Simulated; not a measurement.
# Si2Ir2Nd, PBE: a self-consistent calculation at fixed positions

Program: an electronic-structure code (development build), plane waves with its own PAW datasets. The cell matches entry 1539467 of the Crystallography Open Database, at 1.012 times its volume per atom.

## Input

Lengths are in Å, energies in eV and positions fractional. Keys for the starting density, mixing and convergence are left out.

```yaml
crystal:
  lattice:
    - [-2.0472684, 2.0472684, 5.06897231]
    - [2.0472684, -2.0472684, 5.06897231]
    - [2.0472684, 2.0472684, -5.06897231]
  atoms:
    - { symbol: Si, position: [0.375, 0.375, 0.0] }
    - { symbol: Si, position: [0.625, 0.625, 0.0] }
    - { symbol: Ir, position: [0.75, 0.25, 0.5] }
    - { symbol: Ir, position: [0.25, 0.75, 0.5] }
    - { symbol: Nd, position: [0.0, 0.0, 0.0] }
kpoints:
  mp_grid: { grid: [5, 5, 6], shift: [0.0, 0.0, 0.0] }
magnetization:
  spin_polarized: true
scf:
  occupations: { method: methfessel_paxton, width: 0.0515 }
hamiltonian:
  pseudopotentials: { kind: paw }
  xc: pbe
basis:
  ecutwfc: 420
```

## Result

- Free energy: -32478.3351 eV per cell, -6495.6670 eV per atom (its zero depends on the PAW datasets)
- Energy extrapolated to zero smearing: -32478.3351 eV per cell
- Valence electrons: 56
- k-points at the start of the run: 48
- Spin: collinear
- Total spin moment of the cell: about 3.4 μB

Electrons near each atom are the smooth valence density's integral over a sphere (radii in Å: Si 1.40, Ir 1.40, Nd 1.40). The spheres may overlap, only waves up to 11 Å⁻¹ are summed, and the values aren't ionic charges. The spin moments are the program's own, from other spheres that don't overlap.

| Atom | Electrons | Spin moment, μB |
|---|---|---|
| Si 1 | 3.99 | 0.00 |
| Si 2 | 3.99 | 0.00 |
| Ir 3 | 16.25 | 0.00 |
| Ir 4 | 16.25 | 0.00 |
| Nd 5 | 11.58 | 3.21 |

Long-wave Fourier components of the smooth valence density, as its integral over the cell times exp(-iG·r), in electrons:

| h k l | d, Å | Re | Im |
|---|---|---|---|
| 1 1 -1 | 5.069 | -17.5 | 0.00 |
| 0 1 0 | 3.797 | 5.90 | 0.00 |
| 0 1 -1 | 3.797 | 5.90 | 0.00 |
| 1 0 0 | 3.797 | 5.90 | 0.00 |
| 1 0 -1 | 3.797 | 5.90 | 0.00 |
| 0 0 1 | 2.895 | -11.1 | 0.00 |
| 1 -1 0 | 2.895 | -11.1 | 0.00 |
| 1 2 -2 | 2.606 | 6.33 | 0.00 |
| 1 2 -1 | 2.606 | 6.33 | 0.00 |
| 2 1 -2 | 2.606 | 6.33 | 0.00 |
| 2 1 -1 | 2.606 | 6.33 | 0.00 |
| 2 2 -2 | 2.534 | 20.2 | 0.00 |
| 0 2 -1 | 2.514 | 21.3 | 0.00 |
| 1 1 0 | 2.514 | 21.3 | 0.00 |

This state isn't known to be the ground state. An open f shell has many self-consistent states, and a run often ends in a higher one.
